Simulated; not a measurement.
# BiKTe2, HSE06: a self-consistent calculation at fixed positions

Program: an electronic-structure code (development build), plane waves with its own PAW datasets. The cell is a known structure type with other elements put in, at an estimated volume. It was generated, and needn't be a real material.

## Input

Lengths are in Å, energies in eV and positions fractional. Keys for the starting density, mixing and convergence are left out.

```yaml
crystal:
  lattice:
    - [2.209931, 3.827707, 0.0]
    - [-2.209931, 3.827707, 0.0]
    - [0.0, -2.551804, 7.882562]
  atoms:
    - { symbol: Bi, position: [0.0, 0.0, 0.0] }
    - { symbol: K, position: [0.5, 0.5, 0.5] }
    - { symbol: Te, position: [0.73773, 0.73773, 0.21319] }
    - { symbol: Te, position: [0.26227, 0.26227, 0.78681] }
kpoints:
  mp_grid: { grid: [3, 3, 1], shift: [0, 0, 0] }
magnetization:
  spin_polarized: false
scf:
  occupations: { method: cold, width: 0.0794 }
hamiltonian:
  pseudopotentials: { kind: paw }
  xc: hse06
basis:
  ecutwfc: 420
```

## Result

The hybrid ran on the mesh above. Its free energy and density were then corrected to a 5×5×3 mesh, by adding the change that a PBE run showed between the two meshes.

- Free energy: -27910.2052 eV per cell, -6977.5513 eV per atom (its zero depends on the PAW datasets)
- Valence electrons: 56
- k-points at the start of the run: 4
- Spin: not polarised

Electrons near each atom are the smooth valence density's integral over a sphere (radii in Å: Bi 1.40, K 1.40, Te 1.40). The spheres may overlap, only waves up to 11 Å⁻¹ are summed, and the values aren't ionic charges.

| Atom | Electrons |
|---|---|
| Bi 1 | 12.68 |
| K 2 | 7.86 |
| Te 3 | 14.19 |
| Te 4 | 14.19 |

Long-wave Fourier components of the smooth valence density, as the integral over the cell of the density times exp(-iG·r), in electrons:

| h k l | d, Å | Re | Im |
|---|---|---|---|
| 0 0 1 | 7.883 | 12.1 | 0.00 |
| 0 0 2 | 3.941 | -4.58 | 0.00 |
| 1 0 0 | 3.779 | 1.89 | 0.00 |
| 0 1 0 | 3.779 | 1.89 | 0.00 |
| 1 1 -1 | 3.779 | 1.89 | 0.00 |
| 1 0 -1 | 3.642 | -6.43 | 0.00 |
| 0 1 -1 | 3.642 | -6.43 | 0.00 |
| 1 1 0 | 3.642 | -6.44 | 0.00 |
| 1 0 1 | 3.213 | 32.8 | 0.00 |
| 0 1 1 | 3.213 | 32.8 | 0.00 |
| 1 1 -2 | 3.213 | 32.8 | 0.00 |
| 1 0 -2 | 2.975 | -4.22 | 0.00 |
| 0 1 -2 | 2.975 | -4.22 | 0.00 |
| 1 1 1 | 2.975 | -4.22 | 0.00 |

This state isn't known to be the ground state.
